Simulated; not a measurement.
# Cd2Se4O10Ba2Sn2Ag4S8, a composed functional: a self-consistent calculation at fixed positions

Program: an electronic-structure code (development build), plane waves with its own PAW datasets. The cell is a stack of two films. It was generated, and needn't be a real material.

## Input

Lengths are in Å, energies in eV and positions fractional. Keys for the starting density, mixing and convergence are left out.

```yaml
crystal:
  lattice:
    - [6.160804, -0.058327, 0.066001]
    - [1.655706, -6.374287, 0.035021]
    - [0.176753, -0.046134, 16.262053]
  atoms:
    - { symbol: Cd, position: [0.042638, 0.011963, 0.281659] }
    - { symbol: Cd, position: [0.467544, 0.274001, 0.20884] }
    - { symbol: Se, position: [0.543961, 0.736299, 0.162406] }
    - { symbol: Se, position: [0.130762, 0.58396, 0.060356] }
    - { symbol: Se, position: [0.974068, 0.532045, 0.325259] }
    - { symbol: Se, position: [0.920898, 0.143798, 0.063069] }
    - { symbol: O, position: [0.527114, 0.575652, 0.238352] }
    - { symbol: O, position: [0.262318, 0.341175, 0.092898] }
    - { symbol: O, position: [0.98295, 0.71627, 0.252242] }
    - { symbol: O, position: [0.752654, 0.37188, 0.034986] }
    - { symbol: O, position: [0.390867, 0.961089, 0.203823] }
    - { symbol: O, position: [0.671128, 0.152115, 0.327191] }
    - { symbol: O, position: [0.11627, 0.33619, 0.277168] }
    - { symbol: O, position: [0.820903, 0.143661, 0.164735] }
    - { symbol: O, position: [0.308939, 0.729207, 0.097149] }
    - { symbol: O, position: [0.741323, 0.000439, 0.030789] }
    - { symbol: Ba, position: [0.723933, 0.132606, 0.518627] }
    - { symbol: Ba, position: [0.259093, 0.639603, 0.815625] }
    - { symbol: Sn, position: [0.240664, 0.630028, 0.519647] }
    - { symbol: Sn, position: [0.792271, 0.139369, 0.814396] }
    - { symbol: Ag, position: [0.813119, 0.586352, 0.666312] }
    - { symbol: Ag, position: [0.323224, 0.098946, 0.968322] }
    - { symbol: Ag, position: [0.202184, 0.176009, 0.668389] }
    - { symbol: Ag, position: [0.721673, 0.702994, 0.96687] }
    - { symbol: S, position: [0.62309, 0.649833, 0.52149] }
    - { symbol: S, position: [0.146822, 0.161927, 0.815705] }
    - { symbol: S, position: [0.080693, 0.789915, 0.396839] }
    - { symbol: S, position: [0.587918, 0.307069, 0.693264] }
    - { symbol: S, position: [0.100579, 0.793663, 0.638539] }
    - { symbol: S, position: [0.589417, 0.322646, 0.938949] }
    - { symbol: S, position: [0.212629, 0.247233, 0.521197] }
    - { symbol: S, position: [0.730964, 0.784179, 0.815816] }
kpoints:
  mp_grid: { grid: [3, 3, 2], shift: [0.5, 0.0, 0.0] }
magnetization:
  spin_polarized: false
scf:
  occupations: { method: gaussian, width: 0.0193 }
  lower_state_search: "off"
hamiltonian:
  pseudopotentials: { kind: paw }
  xc: { exchange: r2scan, correlation: pbesol }
basis:
  ecutwfc: 500
```

## Result

- Free energy: -105945.2998 eV per cell, -3310.7906 eV per atom (its zero depends on the PAW datasets)
- Energy extrapolated to zero smearing: -105945.2960 eV per cell
- Valence electrons: 336
- k-points at the start of the run: 10
- Spin: not polarised

Electrons near each atom are the smooth valence density's integral over a sphere (radii in Å: Cd 1.40, Se 1.40, O 0.95, Ba 1.40, Sn 1.40, Ag 1.40, S 1.32). The spheres may overlap, only waves up to 11 Å⁻¹ are summed, and the values aren't ionic charges.

| Atom | Electrons |
|---|---|
| Cd 1 | 18.74 |
| Cd 2 | 18.70 |
| Se 3 | 16.71 |
| Se 4 | 16.04 |
| Se 5 | 16.69 |
| Se 6 | 16.75 |
| O 7 | 5.84 |
| O 8 | 5.79 |
| O 9 | 5.80 |
| O 10 | 5.85 |
| O 11 | 5.82 |
| O 12 | 5.46 |
| O 13 | 5.94 |
| O 14 | 5.73 |
| O 15 | 5.85 |
| O 16 | 5.76 |
| Ba 17 | 7.33 |
| Ba 18 | 7.34 |
| Sn 19 | 12.42 |
| Sn 20 | 12.40 |
| Ag 21 | 18.00 |
| Ag 22 | 17.90 |
| Ag 23 | 18.08 |
| Ag 24 | 17.97 |
| S 25 | 5.37 |
| S 26 | 5.54 |
| S 27 | 5.56 |
| S 28 | 5.38 |
| S 29 | 5.51 |
| S 30 | 5.40 |
| S 31 | 5.35 |
| S 32 | 5.39 |

Long-wave Fourier components of the smooth valence density, as its integral over the cell times exp(-iG·r), in electrons:

| h k l | d, Å | Re | Im |
|---|---|---|---|
| 0 0 1 | 16.259 | 46.3 | -35.7 |
| 0 0 2 | 8.130 | -16.8 | -42.9 |
| 0 1 0 | 6.358 | -1.23 | -13.9 |
| 1 0 0 | 5.947 | 21.9 | -0.82 |
| 0 1 1 | 5.932 | 18.9 | -9.04 |
| 0 1 -1 | 5.911 | 13.5 | -5.41 |
| 1 0 1 | 5.621 | -32.7 | 13.8 |
| 1 0 -1 | 5.551 | -11.2 | 14.0 |
| 0 0 3 | 5.420 | 32.9 | 24.5 |
| 1 1 0 | 5.049 | -9.16 | -0.23 |
| 0 1 2 | 5.021 | -10.1 | 30.8 |
| 0 1 -2 | 4.995 | -1.97 | 1.98 |
| 1 1 1 | 4.850 | 12.9 | -26.1 |
| 1 0 2 | 4.845 | -21.8 | 14.3 |

This state isn't known to be the ground state.
